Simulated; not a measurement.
# NaFeO2, r2SCAN +U with spin-orbit coupling: a self-consistent calculation at fixed positions

Program: an electronic-structure code (development build), plane waves with its own PAW datasets. The cell is strained, with displaced atoms. It was generated, and needn't be a real material.

## Input

Lengths are in Å, energies in eV and positions fractional. Keys for the starting density, mixing and convergence are left out.

```yaml
crystal:
  lattice:
    - [0.796997, -2.828339, -0.020616]
    - [0.033611, 1.516504, -2.569129]
    - [4.76734, 2.855959, -0.035429]
  atoms:
    - { symbol: Na, position: [0.980661, 0.980336, 0.983728] }
    - { symbol: Fe, position: [0.44482, 0.498075, 0.496379], spin: 4, spin_axis: [0.85783, 0.5139, -0.00638] }
    - { symbol: O, position: [0.242171, 0.774422, 0.65646] }
    - { symbol: O, position: [0.746804, 0.216228, 0.333134] }
kpoints:
  mp_grid: { grid: [7, 7, 4], shift: [0.5, 0.5, 0.0] }
magnetization:
  noncollinear: true
  spin_orbit: true
scf:
  occupations: { method: fermi_dirac }
hamiltonian:
  pseudopotentials: { kind: paw_fr }
  xc: r2scan
  hubbard:
    projectors: all-electron-ortho-atomic
    sites: [{ species: Fe, l: d, u_eff: 2.42 }]
basis:
  ecutwfc: 500
```

## Result

- Free energy: -7109.6040 eV per cell, -1777.4010 eV per atom (its zero depends on the PAW datasets)
- Energy extrapolated to zero smearing: -7109.6037 eV per cell
- Valence electrons: 37
- k-points at the start of the run: 196
- Spin: spinor wavefunctions
- Total spin moment of the cell: about (4.3, 2.6, 0.0) μB

Electrons near each atom are the smooth valence density's integral over a sphere (radii in Å: Na 1.40, Fe 1.40, O 0.95). The spheres may overlap, only waves up to 11 Å⁻¹ are summed, and the values aren't ionic charges. The spin moments are the program's own, under a smooth weight round each atom that overlaps its neighbours', so an atom can show some of a neighbour's spin and they needn't add up to the total.

| Atom | Electrons | Spin moment (x, y, z), μB |
|---|---|---|
| Na 1 | 8.43 | 0.02, 0.01, 0.00 |
| Fe 2 | 16.88 | 3.53, 2.12, -0.03 |
| O 3 | 5.92 | 0.86, 0.52, -0.01 |
| O 4 | 5.86 | 0.78, 0.47, -0.01 |

Eigenvalues of the Hubbard occupation matrices (spin and orbital together):

- Fe 2 3d: 0.09 0.10 0.11 0.25 0.29 0.99 0.99 1.00 1.00 1.00

Long-wave Fourier components of the smooth valence density, as the integral over the cell of the density times exp(-iG·r), in electrons:

| h k l | d, Å | Re | Im |
|---|---|---|---|
| 0 0 1 | 5.278 | -11.9 | 0.29 |
| 0 0 2 | 2.639 | 12.7 | 1.49 |
| 0 1 0 | 2.575 | -2.53 | 0.70 |
| 1 0 0 | 2.547 | -3.24 | -2.68 |
| 1 -1 -1 | 2.518 | -0.60 | -3.79 |
| 0 1 1 | 2.496 | 8.54 | 1.26 |
| 1 0 -1 | 2.446 | 8.69 | 3.25 |
| 1 -1 0 | 2.419 | 7.69 | 3.17 |
| 1 0 1 | 2.168 | 19.7 | 4.88 |
| 0 1 -1 | 2.167 | 19.7 | 0.01 |
| 1 -1 -2 | 2.149 | 18.2 | 1.12 |
| 0 1 2 | 2.033 | 1.62 | 1.72 |
| 1 0 -2 | 1.992 | 2.75 | -3.09 |
| 1 -1 1 | 1.977 | 1.61 | -2.24 |

This state isn't known to be the ground state.
